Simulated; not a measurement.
# K2TiF6, r2SCAN: a self-consistent calculation at fixed positions

Program: an electronic-structure code (development build), plane waves with its own PAW datasets. The cell is strained, with displaced atoms. It was generated, and needn't be a real material.

## Input

Lengths are in Å, energies in eV and positions fractional. Keys for the starting density, mixing and convergence are left out.

```yaml
crystal:
  lattice:
    - [2.984879, 5.168116, 0.116105]
    - [-2.702932, 5.005335, 0.050834]
    - [0.053073, 0.078369, 4.643653]
  atoms:
    - { symbol: K, position: [0.353559, 0.317961, 0.656348] }
    - { symbol: K, position: [0.683844, 0.684607, 0.290969] }
    - { symbol: Ti, position: [0.019069, 0.980195, 0.017696] }
    - { symbol: F, position: [0.169618, 0.154811, 0.154632] }
    - { symbol: F, position: [0.657875, 0.187217, 0.216944] }
    - { symbol: F, position: [0.135487, 0.683823, 0.254257] }
    - { symbol: F, position: [0.298873, 0.888207, 0.770609] }
    - { symbol: F, position: [0.871267, 0.830696, 0.764277] }
    - { symbol: F, position: [0.840001, 0.293263, 0.780123] }
kpoints:
  mp_grid: { grid: [4, 4, 4], shift: [0.5, 0.0, 0.5] }
magnetization:
  spin_polarized: true
  magnetic_field: 10.22
scf:
  occupations: { method: fermi_dirac }
hamiltonian:
  pseudopotentials: { kind: paw }
  xc: r2scan
basis:
  ecutwfc: 500
```

## Result

- Free energy: -10461.2824 eV per cell, -1162.3647 eV per atom (its zero depends on the PAW datasets)
- Energy extrapolated to zero smearing: -10461.2824 eV per cell
- Valence electrons: 72
- k-points at the start of the run: 32
- Spin: collinear, with every site's spin moment under 0.01 μB

Electrons near each atom are the smooth valence density's integral over a sphere (radii in Å: K 1.40, Ti 1.40, F 0.96). The spheres may overlap, only waves up to 11 Å⁻¹ are summed, and the values aren't ionic charges.

| Atom | Electrons |
|---|---|
| K 1 | 7.84 |
| K 2 | 7.81 |
| Ti 3 | 12.46 |
| F 4 | 6.78 |
| F 5 | 6.73 |
| F 6 | 6.76 |
| F 7 | 6.77 |
| F 8 | 6.73 |
| F 9 | 6.75 |

Long-wave Fourier components of the smooth valence density, as its integral over the cell times exp(-iG·r), in electrons:

| h k l | d, Å | Re | Im |
|---|---|---|---|
| 1 0 0 | 5.080 | 12.2 | -1.31 |
| 1 1 0 | 5.079 | 9.80 | 1.96 |
| 0 1 0 | 4.844 | 13.5 | -0.71 |
| 0 0 1 | 4.641 | 10.9 | -0.75 |
| 1 0 1 | 3.488 | 13.0 | -0.01 |
| 1 1 1 | 3.482 | 11.9 | -3.35 |
| 1 1 -1 | 3.372 | 8.22 | -6.19 |
| 1 0 -1 | 3.367 | 10.3 | -1.77 |
| 0 1 -1 | 3.356 | 10.2 | -4.15 |
| 0 1 1 | 3.346 | 14.2 | 0.89 |
| 2 1 0 | 2.982 | 5.93 | 1.09 |
| 1 -1 0 | 2.840 | 6.52 | -8.43 |
| 1 2 0 | 2.840 | 5.35 | -5.80 |
| 2 1 1 | 2.556 | -3.48 | -1.22 |

This state isn't known to be the ground state.
